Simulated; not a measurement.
# Ga2Ni2Mn2, PBE0: a self-consistent calculation at fixed positions

Program: an electronic-structure code (development build), plane waves with its own PAW datasets. The cell is a known structure type with other elements put in, then strained and with its atoms displaced. It was generated, and needn't be a real material.

## Input

Lengths are in Å, energies in eV and positions fractional. Keys for the starting density, mixing and convergence are left out.

```yaml
crystal:
  lattice:
    - [4.141359, 0.026793, 0.042626]
    - [-2.047476, 3.61721, -0.041109]
    - [0.054918, -0.02945, 5.373147]
  atoms:
    - { symbol: Ga, position: [0.354207, 0.718426, 0.746787] }
    - { symbol: Ga, position: [0.664413, 0.352496, 0.2448] }
    - { symbol: Ni, position: [0.327254, 0.634161, 0.244438], spin: 2.0 }
    - { symbol: Ni, position: [0.666791, 0.33315, 0.719425], spin: 2.0 }
    - { symbol: Mn, position: [0.946097, 0.974398, 0.980839], spin: 4.5 }
    - { symbol: Mn, position: [0.949589, 0.944094, 0.477253], spin: 4.5 }
kpoints:
  mp_grid: { grid: [5, 5, 4], shift: [0, 0, 0] }
magnetization:
  spin_polarized: true
scf:
  occupations: { method: gaussian, width: 0.034 }
hamiltonian:
  pseudopotentials: { kind: paw }
  xc: pbe0
basis:
  ecutwfc: 420
```

## Result

- Free energy: -27040.6061 eV per cell, -4506.7677 eV per atom (its zero depends on the PAW datasets)
- Energy extrapolated to zero smearing: -27040.6061 eV per cell
- Valence electrons: 92
- k-points at the start of the run: 51
- Spin: collinear
- Total spin moment of the cell: about 8.7 μB

Electrons near each atom are the smooth valence density's integral over a sphere (radii in Å: Ga 1.40, Ni 1.38, Mn 1.40). The spheres may overlap, only waves up to 11 Å⁻¹ are summed, and the values aren't ionic charges. The spin moments are the program's own, from other spheres that don't overlap.

| Atom | Electrons | Spin moment, μB |
|---|---|---|
| Ga 1 | 12.40 | -0.07 |
| Ga 2 | 12.43 | -0.07 |
| Ni 3 | 17.94 | 0.44 |
| Ni 4 | 17.93 | 0.41 |
| Mn 5 | 14.27 | 4.01 |
| Mn 6 | 14.36 | 3.95 |

Long-wave Fourier components of the smooth valence density, as the integral over the cell of the density times exp(-iG·r), in electrons:

| h k l | d, Å | Re | Im |
|---|---|---|---|
| 0 0 1 | 5.372 | -2.39 | -0.58 |
| 0 1 0 | 3.630 | -3.17 | 5.84 |
| 1 0 0 | 3.617 | -3.84 | 7.81 |
| 1 -1 0 | 3.577 | -0.26 | 0.98 |
| 0 1 -1 | 3.023 | -4.65 | -5.64 |
| 1 0 1 | 3.018 | -7.73 | -3.53 |
| 1 -1 1 | 3.010 | 9.97 | -0.29 |
| 0 1 1 | 2.992 | 7.36 | 6.27 |
| 1 0 -1 | 2.983 | 9.67 | -0.64 |
| 1 -1 -1 | 2.946 | -7.86 | 9.18 |
| 0 0 2 | 2.686 | -23.4 | -1.66 |
| 1 -1 2 | 2.172 | 28.9 | 7.86 |
| 0 1 -2 | 2.171 | 37.8 | -3.77 |
| 1 0 2 | 2.169 | 35.3 | 12.3 |

This state isn't known to be the ground state.
